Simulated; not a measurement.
# GdO2Rb, r2SCANh: a self-consistent calculation at fixed positions

Program: an electronic-structure code (development build), plane waves with its own PAW datasets. The cell is strained, with displaced atoms. It was generated, and needn't be a real material.

## Input

Lengths are in Å, energies in eV and positions fractional. Keys for the starting density, mixing and convergence are left out.

```yaml
crystal:
  lattice:
    - [3.550116, -0.001453, -0.04463]
    - [-1.776316, 2.924648, 0.0039]
    - [-1.857576, 0.93625, 6.602212]
  atoms:
    - { symbol: Gd, position: [0.545634, 0.499072, 0.493725], spin: 7.0 }
    - { symbol: O, position: [0.222957, 0.795373, 0.666815] }
    - { symbol: O, position: [0.762358, 0.216822, 0.342543] }
    - { symbol: Rb, position: [0.988297, 0.003128, 0.999731] }
kpoints:
  mp_grid: { grid: [4, 4, 2], shift: [0, 0, 0] }
magnetization:
  spin_polarized: true
scf:
  occupations: { method: fermi_dirac }
hamiltonian:
  pseudopotentials: { kind: paw }
  xc: r2scanh
basis:
  ecutwfc: 500
```

## Result

The hybrid ran on the mesh above. Its free energy and density were then corrected to a 6×6×3 mesh, by adding the change that an r2SCAN run showed between the two meshes.

- Free energy: -13765.8217 eV per cell, -3441.4554 eV per atom (its zero depends on the PAW datasets)
- Valence electrons: 39
- k-points at the start of the run: 20
- Spin: collinear
- Total spin moment of the cell: about 7.0 μB

Electrons near each atom are the smooth valence density's integral over a sphere (radii in Å: Gd 1.40, O 0.95, Rb 1.40). The spheres may overlap, only waves up to 11 Å⁻¹ are summed, and the values aren't ionic charges. The spin moments are the program's own, from other spheres that don't overlap.

| Atom | Electrons | Spin moment, μB |
|---|---|---|
| Gd 1 | 16.08 | 6.77 |
| O 2 | 5.74 | -0.02 |
| O 3 | 5.79 | -0.02 |
| Rb 4 | 7.51 | 0.00 |

Long-wave Fourier components of the smooth valence density, as its integral over the cell times exp(-iG·r), in electrons:

| h k l | d, Å | Re | Im |
|---|---|---|---|
| 0 0 1 | 6.584 | -14.4 | -0.39 |
| 0 0 2 | 3.292 | 11.4 | 1.17 |
| 1 -1 -1 | 3.007 | -4.05 | 3.97 |
| 1 0 0 | 2.985 | -4.70 | 3.29 |
| 1 0 -1 | 2.922 | 5.42 | -3.60 |
| 0 1 0 | 2.897 | -3.92 | -0.23 |
| 1 -1 0 | 2.889 | 5.25 | -3.26 |
| 0 1 1 | 2.794 | 5.21 | 0.94 |
| 1 -1 -2 | 2.604 | 18.1 | -2.10 |
| 1 0 1 | 2.553 | 18.4 | -1.82 |
| 0 1 -1 | 2.530 | 17.8 | -0.42 |
| 1 0 -2 | 2.438 | 1.39 | 3.94 |
| 1 -1 1 | 2.390 | 0.79 | 2.68 |
| 0 1 2 | 2.337 | 0.20 | -1.28 |

This state isn't known to be the ground state.
